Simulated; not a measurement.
# Se2Ho, a composed functional: a self-consistent calculation at fixed positions

Program: an electronic-structure code (development build), plane waves with its own PAW datasets. The cell is a known structure type with other elements put in, at an estimated volume. It was generated, and needn't be a real material.

## Input

Lengths are in Å, energies in eV and positions fractional. Keys for the starting density, mixing and convergence are left out.

```yaml
crystal:
  lattice:
    - [1.650791, 2.859133, 0.0]
    - [1.650791, -2.859133, 0.0]
    - [0.0, 0.0, -7.742869]
  atoms:
    - { symbol: Se, position: [0.5, 0.0, 0.66] }
    - { symbol: Se, position: [0.0, 0.5, 0.34] }
    - { symbol: Ho, position: [0.0, 0.0, 0.0] }
kpoints:
  mp_grid: { grid: [4, 4, 1], shift: [0, 0, 0] }
magnetization:
  spin_polarized: false
scf:
  occupations: { method: fermi_dirac, width: 0.0258 }
hamiltonian:
  pseudopotentials: { kind: paw }
  xc:
    exchange: pbe
    correlation: pbe
    exx: { coeff: 0.169, omega: 0.217 }
basis:
  ecutwfc: 420
```

## Result

The hybrid ran on the mesh above. Its free energy and density were then corrected to a 6×6×3 mesh, by adding the change that a PBE run showed between the two meshes.

- Free energy: -22255.5292 eV per cell, -7418.5097 eV per atom (its zero depends on the PAW datasets)
- Valence electrons: 53
- k-points at the start of the run: 7
- Spin: not polarised

Electrons near each atom are the smooth valence density's integral over a sphere (radii in Å: Se 1.40, Ho 1.40). The spheres may overlap, only waves up to 11 Å⁻¹ are summed, and the values aren't ionic charges.

| Atom | Electrons |
|---|---|
| Se 1 | 14.70 |
| Se 2 | 14.70 |
| Ho 3 | 18.92 |

Long-wave Fourier components of the smooth valence density, as its integral over the cell times exp(-iG·r), in electrons:

| h k l | d, Å | Re | Im |
|---|---|---|---|
| 0 0 1 | 7.743 | 3.23 | 0.00 |
| 0 0 2 | 3.871 | 4.92 | 0.00 |
| 0 1 0 | 2.859 | 13.1 | 0.00 |
| 1 0 0 | 2.859 | 13.1 | 0.00 |
| 1 -1 0 | 2.859 | -7.90 | 0.00 |
| 0 1 1 | 2.682 | 12.4 | 17.0 |
| 0 1 -1 | 2.682 | 12.4 | -17.0 |
| 1 0 1 | 2.682 | 12.4 | -17.0 |
| 1 0 -1 | 2.682 | 12.4 | 17.0 |
| 1 -1 1 | 2.682 | 23.1 | 0.00 |
| 1 -1 -1 | 2.682 | 23.1 | 0.00 |
| 0 0 3 | 2.581 | 31.2 | 0.00 |
| 0 1 2 | 2.300 | 10.9 | -15.9 |
| 0 1 -2 | 2.300 | 10.9 | 15.9 |

A later search on this cell and these settings reached a state 171 meV per atom lower, so the state above isn't the ground state.
